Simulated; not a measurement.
# Pd2Cs2I6, a composed functional: a self-consistent calculation at fixed positions

Program: an electronic-structure code (development build), plane waves with its own PAW datasets. The cell is a known structure type with other elements put in, at an estimated volume. It was generated, and needn't be a real material.

## Input

Lengths are in Å, energies in eV and positions fractional. Keys for the starting density, mixing and convergence are left out.

```yaml
crystal:
  lattice:
    - [3.36992063, 3.96393018, 5.89883028]
    - [3.36992063, -3.96393018, 5.89883028]
    - [8.72044671, 0.0, 0.0]
  atoms:
    - { symbol: Pd, position: [0.0, 0.0, 0.0] }
    - { symbol: Pd, position: [0.5, 0.5, 0.5] }
    - { symbol: Cs, position: [0.7328, 0.7328, 0.7643] }
    - { symbol: Cs, position: [0.2672, 0.2672, 0.2357] }
    - { symbol: I, position: [0.27012, 0.80132, 0.18228] }
    - { symbol: I, position: [0.19868, 0.72988, 0.81772] }
    - { symbol: I, position: [0.72988, 0.19868, 0.81772] }
    - { symbol: I, position: [0.80132, 0.27012, 0.18228] }
    - { symbol: I, position: [0.71716, 0.71716, 0.35074] }
    - { symbol: I, position: [0.28284, 0.28284, 0.64926] }
kpoints:
  mp_grid: { grid: [3, 3, 3], shift: [0.0, 0.0, 0.5] }
magnetization:
  spin_polarized: false
scf:
  occupations: { method: fermi_dirac, width: 0.0293 }
  lower_state_search: "off"
hamiltonian:
  pseudopotentials: { kind: paw }
  xc:
    exchange: { pbe: { weight: 1.0, kappa: 1.105, mu: 0.1727 } }
    correlation: pbe
basis:
  ecutwfc: 420
```

## Result

- Free energy: -69978.4974 eV per cell, -6997.8497 eV per atom (its zero depends on the PAW datasets)
- Energy extrapolated to zero smearing: -69978.4894 eV per cell
- Valence electrons: 156
- k-points at the start of the run: 10
- Spin: not polarised

Electrons near each atom are the smooth valence density's integral over a sphere (radii in Å: Pd 1.40, Cs 1.40, I 1.40). The spheres may overlap, only waves up to 11 Å⁻¹ are summed, and the values aren't ionic charges.

| Atom | Electrons |
|---|---|
| Pd 1 | 17.23 |
| Pd 2 | 17.08 |
| Cs 3 | 6.70 |
| Cs 4 | 6.70 |
| I 5 | 15.08 |
| I 6 | 15.08 |
| I 7 | 15.08 |
| I 8 | 15.08 |
| I 9 | 15.11 |
| I 10 | 15.11 |

Long-wave Fourier components of the smooth valence density, as its integral over the cell times exp(-iG·r), in electrons:

| h k l | d, Å | Re | Im |
|---|---|---|---|
| 0 0 1 | 7.572 | 8.57 | 0.00 |
| 0 1 0 | 6.580 | -1.93 | 0.00 |
| 1 0 0 | 6.580 | -1.93 | 0.00 |
| 1 1 1 | 6.459 | 6.89 | 0.00 |
| 1 1 0 | 5.899 | 44.9 | 0.00 |
| 0 1 1 | 5.829 | 46.4 | 0.00 |
| 1 0 1 | 5.829 | 46.4 | 0.00 |
| 0 1 -1 | 4.400 | 24.6 | 0.00 |
| 1 0 -1 | 4.400 | 24.6 | 0.00 |
| 1 1 2 | 4.300 | 8.13 | 0.00 |
| 1 -1 0 | 3.964 | 13.0 | 0.00 |
| 1 2 1 | 3.932 | 10.4 | 0.00 |
| 2 1 1 | 3.932 | 10.4 | 0.00 |
| 1 1 -1 | 3.824 | 55.3 | 0.00 |

This state isn't known to be the ground state.
